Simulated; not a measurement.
# Mn2Ni2S4, r2SCAN +U: a self-consistent calculation at fixed positions

Program: an electronic-structure code (development build), plane waves with its own PAW datasets. The cell is a known structure type with other elements put in, at an estimated volume. It was generated, and needn't be a real material.

## Input

Lengths are in Å, energies in eV and positions fractional. Keys for the starting density, mixing and convergence are left out.

```yaml
crystal:
  lattice:
    - [0.0, 5.34395715, 0.0]
    - [5.34395715, 0.0, 0.0]
    - [2.67197908, 2.67197908, -5.26400013]
  atoms:
    - { symbol: Mn, position: [0.0, 0.0, 0.0] }
    - { symbol: Mn, position: [0.75, 0.25, 0.5] }
    - { symbol: Ni, position: [0.5, 0.5, 0.0] }
    - { symbol: Ni, position: [0.25, 0.75, 0.5] }
    - { symbol: S, position: [0.375, 0.3854, 0.75] }
    - { symbol: S, position: [0.6146, 0.125, 0.25] }
    - { symbol: S, position: [0.875, 0.8646, 0.75] }
    - { symbol: S, position: [0.1354, 0.625, 0.25] }
kpoints:
  mp_grid: { grid: [4, 4, 4], shift: [0.0, 0.0, 0.5] }
magnetization:
  spin_polarized: true
scf:
  occupations: { method: fermi_dirac, width: 0.0295 }
hamiltonian:
  pseudopotentials: { kind: paw }
  xc: r2scan
  hubbard:
    projectors: all-electron-ortho-atomic
    sites: [{ species: Mn, l: d, u: 6.28, j: 0.79 }]
basis:
  ecutwfc: 500
```

## Result

- Free energy: -23125.1923 eV per cell, -2890.6490 eV per atom (its zero depends on the PAW datasets)
- Energy extrapolated to zero smearing: -23125.1920 eV per cell
- Valence electrons: 90
- k-points at the start of the run: 32 (the crystal's symmetry wasn't imposed)
- Spin: collinear
- Total spin moment of the cell: about 6.0 μB

Electrons near each atom are the smooth valence density's integral over a sphere (radii in Å: Mn 1.40, Ni 1.38, S 1.32). The spheres may overlap, only waves up to 11 Å⁻¹ are summed, and the values aren't ionic charges. The spin moments are the program's own, from other spheres that don't overlap.

| Atom | Electrons | Spin moment, μB |
|---|---|---|
| Mn 1 | 14.27 | 4.26 |
| Mn 2 | 14.27 | 4.26 |
| Ni 3 | 17.66 | -1.37 |
| Ni 4 | 17.66 | -1.37 |
| S 5 | 5.59 | -0.14 |
| S 6 | 5.58 | -0.15 |
| S 7 | 5.60 | -0.10 |
| S 8 | 5.58 | -0.15 |

Long-wave Fourier components of the smooth valence density, as its integral over the cell times exp(-iG·r), in electrons:

| h k l | d, Å | Re | Im |
|---|---|---|---|
| 0 1 1 | 4.765 | -3.63 | -3.66 |
| 1 0 1 | 4.765 | -3.66 | 3.66 |
| 0 1 0 | 4.765 | -3.66 | 3.63 |
| 1 0 0 | 4.765 | -3.67 | -3.67 |
| 1 -1 0 | 3.779 | 0.03 | 0.04 |
| 1 1 1 | 3.779 | -0.03 | 0.04 |
| 1 1 2 | 3.070 | 48.1 | -11.1 |
| 1 -1 1 | 3.070 | 48.1 | 11.1 |
| 1 -1 -1 | 3.070 | 48.1 | -11.1 |
| 1 1 0 | 3.070 | 48.1 | 11.1 |
| 0 1 2 | 2.933 | -3.00 | 2.95 |
| 1 0 2 | 2.933 | -2.99 | -2.99 |
| 0 1 -1 | 2.933 | -2.95 | -3.00 |
| 1 0 -1 | 2.933 | -2.90 | 2.90 |

This state isn't known to be the ground state.
